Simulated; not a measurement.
# Cu2F4, PBE: a self-consistent calculation at fixed positions

Program: an electronic-structure code (development build), plane waves with its own PAW datasets. The cell is a known structure type with other elements put in, at an estimated volume. It was generated, and needn't be a real material.

## Input

Lengths are in Å, energies in eV and positions fractional. Keys for the starting density, mixing and convergence are left out.

```yaml
crystal:
  lattice:
    - [4.81416183, 0.0, 0.0]
    - [0.0, 4.81416183, 0.0]
    - [0.0, 0.0, 3.16459735]
  atoms:
    - { symbol: Cu, position: [0.0, 0.0, 0.0], spin: 1.0 }
    - { symbol: Cu, position: [0.5, 0.5, 0.5], spin: 1.0 }
    - { symbol: F, position: [0.304, 0.304, 0.0] }
    - { symbol: F, position: [0.696, 0.696, 0.0] }
    - { symbol: F, position: [0.804, 0.196, 0.5] }
    - { symbol: F, position: [0.196, 0.804, 0.5] }
kpoints:
  mp_grid: { grid: [4, 4, 6], shift: [0.5, 0.5, 0.5] }
magnetization:
  spin_polarized: true
scf:
  occupations: { method: fermi_dirac, width: 0.0534 }
hamiltonian:
  pseudopotentials: { kind: paw }
  xc: pbe
basis:
  ecutwfc: 420
```

## Result

- Free energy: -16481.6664 eV per cell, -2746.9444 eV per atom (its zero depends on the PAW datasets)
- Energy extrapolated to zero smearing: -16481.6552 eV per cell
- Valence electrons: 66
- k-points at the start of the run: 9
- Spin: collinear
- Total spin moment of the cell: about 2.0 μB

Electrons near each atom are the smooth valence density's integral over a sphere (radii in Å: Cu 1.40, F 0.96). The spheres may overlap, only waves up to 11 Å⁻¹ are summed, and the values aren't ionic charges. The spin moments are the program's own, from other spheres that don't overlap.

| Atom | Electrons | Spin moment, μB |
|---|---|---|
| Cu 1 | 18.47 | 0.73 |
| Cu 2 | 18.47 | 0.73 |
| F 3 | 6.69 | 0.13 |
| F 4 | 6.69 | 0.13 |
| F 5 | 6.69 | 0.13 |
| F 6 | 6.69 | 0.13 |

Long-wave Fourier components of the smooth valence density, as its integral over the cell times exp(-iG·r), in electrons:

| h k l | d, Å | Re | Im |
|---|---|---|---|
| 1 1 0 | 3.404 | 32.7 | 0.00 |
| 1 -1 0 | 3.404 | 32.7 | 0.00 |
| 0 1 1 | 2.644 | 20.4 | 0.00 |
| 0 1 -1 | 2.644 | 20.4 | 0.00 |
| 1 0 1 | 2.644 | 20.4 | 0.00 |
| 1 0 -1 | 2.644 | 20.4 | 0.00 |
| 0 2 0 | 2.407 | 11.2 | 0.00 |
| 2 0 0 | 2.407 | 11.2 | 0.00 |
| 1 1 1 | 2.318 | -16.3 | 0.00 |
| 1 1 -1 | 2.318 | -16.3 | 0.00 |
| 1 -1 1 | 2.318 | 16.3 | 0.00 |
| 1 -1 -1 | 2.318 | 16.3 | 0.00 |
| 1 2 0 | 2.153 | 10.2 | 0.00 |
| 1 -2 0 | 2.153 | -10.2 | 0.00 |

This state isn't known to be the ground state.
